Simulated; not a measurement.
# In2Fe2Pr, a composed functional: a self-consistent calculation at fixed positions

Program: an electronic-structure code (development build), plane waves with its own PAW datasets. The cell is a known structure type with other elements put in, at an estimated volume. It was generated, and needn't be a real material.

## Input

Lengths are in Å, energies in eV and positions fractional. Keys for the starting density, mixing and convergence are left out.

```yaml
crystal:
  lattice:
    - [0.0, 4.199366, 0.0]
    - [4.199366, 0.0, 0.0]
    - [2.099683, 2.099683, -5.5445]
  atoms:
    - { symbol: In, position: [0.38, 0.38, 0.24] }
    - { symbol: In, position: [0.62, 0.62, 0.76] }
    - { symbol: Fe, position: [0.75, 0.25, 0.5] }
    - { symbol: Fe, position: [0.25, 0.75, 0.5] }
    - { symbol: Pr, position: [0.0, 0.0, 0.0] }
kpoints:
  mp_grid: { grid: [5, 5, 3], shift: [0.0, 0.0, 0.0] }
magnetization:
  spin_polarized: false
scf:
  occupations: { method: fermi_dirac }
  lower_state_search: "off"
hamiltonian:
  pseudopotentials: { kind: paw }
  xc:
    exchange: { pbe: { weight: 1.0, kappa: 0.537, mu: 0.2283 } }
    correlation: lyp
basis:
  ecutwfc: 420
```

## Result

- Free energy: -27071.0366 eV per cell, -5414.2073 eV per atom (its zero depends on the PAW datasets)
- Energy extrapolated to zero smearing: -27070.7087 eV per cell
- Valence electrons: 71
- k-points at the start of the run: 24
- Spin: not polarised

Electrons near each atom are the smooth valence density's integral over a sphere (radii in Å: In 1.40, Fe 1.40, Pr 1.40). The spheres may overlap, only waves up to 11 Å⁻¹ are summed, and the values aren't ionic charges.

| Atom | Electrons |
|---|---|
| In 1 | 11.93 |
| In 2 | 11.93 |
| Fe 3 | 15.64 |
| Fe 4 | 15.64 |
| Pr 5 | 10.41 |

Long-wave Fourier components of the smooth valence density, as its integral over the cell times exp(-iG·r), in electrons:

| h k l | d, Å | Re | Im |
|---|---|---|---|
| 0 0 1 | 5.545 | -17.7 | 0.00 |
| 0 1 0 | 3.927 | -5.86 | 0.00 |
| 0 1 1 | 3.927 | -5.86 | 0.00 |
| 1 0 0 | 3.927 | -5.86 | 0.00 |
| 1 0 1 | 3.927 | -5.86 | 0.00 |
| 1 1 1 | 2.969 | -2.31 | 0.00 |
| 1 -1 0 | 2.969 | -2.31 | 0.00 |
| 0 1 2 | 2.775 | 13.9 | 0.00 |
| 0 1 -1 | 2.775 | 13.9 | 0.00 |
| 1 0 2 | 2.775 | 13.9 | 0.00 |
| 1 0 -1 | 2.775 | 13.9 | 0.00 |
| 0 0 2 | 2.772 | 12.7 | 0.00 |
| 1 1 0 | 2.618 | 26.4 | 0.00 |
| 1 1 2 | 2.618 | 26.4 | 0.00 |

This state isn't known to be the ground state.
